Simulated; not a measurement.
# Cr4Si2O8, PBE +U: a self-consistent calculation at fixed positions

Program: an electronic-structure code (development build), plane waves with its own PAW datasets. The cell is a known structure type with other elements put in, at an estimated volume. It was generated, and needn't be a real material.

## Input

Lengths are in Å, energies in eV and positions fractional. Keys for the starting density, mixing and convergence are left out.

```yaml
crystal:
  lattice:
    - [0.0, 4.0396673, 4.0396673]
    - [4.0396673, 0.0, 4.0396673]
    - [4.0396673, 4.0396673, 0.0]
  atoms:
    - { symbol: Cr, position: [0.5, 0.5, 0.5], spin: 3.0 }
    - { symbol: Cr, position: [0.0, 0.5, 0.5], spin: 3.0 }
    - { symbol: Cr, position: [0.5, 0.5, 0.0], spin: 3.0 }
    - { symbol: Cr, position: [0.5, 0.0, 0.5], spin: 3.0 }
    - { symbol: Si, position: [0.125, 0.125, 0.125], spin: 0.0 }
    - { symbol: Si, position: [0.875, 0.875, 0.875], spin: 0.0 }
    - { symbol: O, position: [0.2439, 0.2439, 0.2439], spin: 0.0 }
    - { symbol: O, position: [0.2317, 0.7561, 0.7561], spin: 0.0 }
    - { symbol: O, position: [0.2439, 0.2439, 0.7683], spin: 0.0 }
    - { symbol: O, position: [0.7561, 0.2317, 0.7561], spin: 0.0 }
    - { symbol: O, position: [0.7683, 0.2439, 0.2439], spin: 0.0 }
    - { symbol: O, position: [0.7561, 0.7561, 0.7561], spin: 0.0 }
    - { symbol: O, position: [0.2439, 0.7683, 0.2439], spin: 0.0 }
    - { symbol: O, position: [0.7561, 0.7561, 0.2317], spin: 0.0 }
kpoints:
  mp_grid: { grid: [4, 4, 4], shift: [0.0, 0.0, 0.0] }
magnetization:
  spin_polarized: true
scf:
  occupations: { method: fermi_dirac, width: 0.0208 }
hamiltonian:
  pseudopotentials: { kind: paw }
  xc: pbe
  hubbard: { projectors: atomic, sites: [{ species: Cr, l: d, u_eff: 2.98 }] }
basis:
  ecutwfc: 420
```

## Result

- Free energy: -19319.0235 eV per cell, -1379.9302 eV per atom (its zero depends on the PAW datasets)
- Energy extrapolated to zero smearing: -19319.0216 eV per cell
- Valence electrons: 112
- k-points at the start of the run: 36 (the crystal's symmetry wasn't imposed)
- Spin: collinear
- Total spin moment of the cell: about 0.0 μB

Electrons near each atom are the smooth valence density's integral over a sphere (radii in Å: Cr 1.40, Si 1.40, O 0.95). The spheres may overlap, only waves up to 11 Å⁻¹ are summed, and the values aren't ionic charges. The spin moments are the program's own, from other spheres that don't overlap.

| Atom | Electrons | Spin moment, μB |
|---|---|---|
| Cr 1 | 13.78 | -3.07 |
| Cr 2 | 13.78 | -3.07 |
| Cr 3 | 13.78 | 3.07 |
| Cr 4 | 13.78 | 3.07 |
| Si 5 | 6.66 | 0.00 |
| Si 6 | 6.66 | 0.00 |
| O 7 | 5.89 | -0.02 |
| O 8 | 5.89 | -0.02 |
| O 9 | 5.89 | 0.02 |
| O 10 | 5.89 | 0.02 |
| O 11 | 5.89 | -0.02 |
| O 12 | 5.89 | -0.02 |
| O 13 | 5.89 | 0.02 |
| O 14 | 5.89 | 0.02 |

Long-wave Fourier components of the smooth valence density, as its integral over the cell times exp(-iG·r), in electrons:

| h k l | d, Å | Re | Im |
|---|---|---|---|
| 0 0 1 | 4.665 | -17.6 | 0.00 |
| 0 1 0 | 4.665 | -17.6 | 0.00 |
| 1 0 0 | 4.665 | -17.6 | 0.00 |
| 1 1 1 | 4.665 | 17.6 | 0.00 |
| 0 1 -1 | 2.857 | 1.70 | 0.00 |
| 1 0 -1 | 2.857 | 1.75 | 0.00 |
| 1 1 2 | 2.857 | -1.75 | 0.00 |
| 1 2 1 | 2.857 | -1.75 | 0.00 |
| 1 -1 0 | 2.857 | 1.75 | 0.00 |
| 2 1 1 | 2.857 | -1.70 | 0.00 |
| 0 1 2 | 2.436 | -17.3 | 0.00 |
| 0 2 1 | 2.436 | -17.3 | 0.00 |
| 1 0 2 | 2.436 | -17.5 | 0.00 |
| 1 1 -1 | 2.436 | 17.5 | 0.00 |

This state isn't known to be the ground state.
